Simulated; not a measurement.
# O4V4Li4, PBE +U: a self-consistent calculation at fixed positions

Program: an electronic-structure code (development build), plane waves with its own PAW datasets. The cell is a known structure type with other elements put in, at an estimated volume. It was generated, and needn't be a real material.

## Input

Lengths are in Å, energies in eV and positions fractional. Keys for the starting density, mixing and convergence are left out.

```yaml
crystal:
  lattice:
    - [0.0, 0.0, 3.79749283]
    - [4.24413913, -4.24413913, 1.89874642]
    - [4.24413913, 4.24413913, -1.89874642]
  atoms:
    - { symbol: O, position: [0.0, 0.3071, 0.3071] }
    - { symbol: O, position: [0.3071, 0.6929, 0.3071] }
    - { symbol: O, position: [0.0, 0.6929, 0.6929] }
    - { symbol: O, position: [0.6929, 0.3071, 0.6929] }
    - { symbol: V, position: [0.1569, 0.0, 0.3138], spin: 2.0 }
    - { symbol: V, position: [0.1569, 0.6862, 0.0], spin: 2.0 }
    - { symbol: V, position: [0.8431, 0.0, 0.6862], spin: 2.0 }
    - { symbol: V, position: [0.8431, 0.3138, 0.0], spin: -2.0 }
    - { symbol: Li, position: [0.1376, 0.3624, 0.6376] }
    - { symbol: Li, position: [0.5, 0.3624, 0.3624] }
    - { symbol: Li, position: [0.8624, 0.6376, 0.3624] }
    - { symbol: Li, position: [0.5, 0.6376, 0.6376] }
kpoints:
  mp_grid: { grid: [5, 3, 3], shift: [0.0, 0.5, 0.5] }
magnetization:
  spin_polarized: true
scf:
  occupations: { method: fermi_dirac, width: 0.0312 }
hamiltonian:
  pseudopotentials: { kind: paw }
  xc: pbe
  hubbard:
    projectors: all-electron-ortho-atomic
    sites: [{ species: V, l: d, u_eff: 3.15 }]
basis:
  ecutwfc: 420
```

## Result

- Free energy: -14733.8600 eV per cell, -1227.8217 eV per atom (its zero depends on the PAW datasets)
- Energy extrapolated to zero smearing: -14733.8545 eV per cell
- Valence electrons: 88
- k-points at the start of the run: 23
- Spin: collinear
- Total spin moment of the cell: about 0.5 μB

Electrons near each atom are the smooth valence density's integral over a sphere (radii in Å: O 0.95, V 1.40, Li 1.40). The spheres may overlap, only waves up to 11 Å⁻¹ are summed, and the values aren't ionic charges. The spin moments are the program's own, from other spheres that don't overlap.

| Atom | Electrons | Spin moment, μB |
|---|---|---|
| O 1 | 5.87 | 0.04 |
| O 2 | 5.87 | 0.01 |
| O 3 | 5.87 | -0.03 |
| O 4 | 5.87 | 0.01 |
| V 5 | 12.81 | -1.71 |
| V 6 | 12.83 | 1.79 |
| V 7 | 12.83 | 1.79 |
| V 8 | 12.81 | -1.71 |
| Li 9 | 3.79 | 0.00 |
| Li 10 | 3.79 | 0.00 |
| Li 11 | 3.79 | 0.00 |
| Li 12 | 3.79 | 0.00 |

Long-wave Fourier components of the smooth valence density, as its integral over the cell times exp(-iG·r), in electrons:

| h k l | d, Å | Re | Im |
|---|---|---|---|
| 0 0 1 | 6.002 | -0.54 | 0.00 |
| 0 1 0 | 6.002 | -0.54 | 0.00 |
| 0 1 -1 | 4.244 | -9.55 | 0.00 |
| 0 1 1 | 4.244 | -9.50 | 0.02 |
| 1 0 0 | 3.466 | 25.1 | 0.00 |
| 1 0 -1 | 3.466 | 25.1 | -0.06 |
| 1 1 0 | 3.466 | 25.1 | 0.06 |
| 1 1 -1 | 3.466 | 25.1 | 0.00 |
| 0 0 2 | 3.001 | -9.21 | -0.02 |
| 0 2 0 | 3.001 | -9.21 | -0.02 |
| 1 0 1 | 2.685 | -12.9 | -0.03 |
| 1 0 -2 | 2.685 | -12.9 | -0.01 |
| 1 1 1 | 2.685 | -12.9 | 0.01 |
| 1 1 -2 | 2.685 | -12.9 | 0.03 |

This state isn't known to be the ground state.
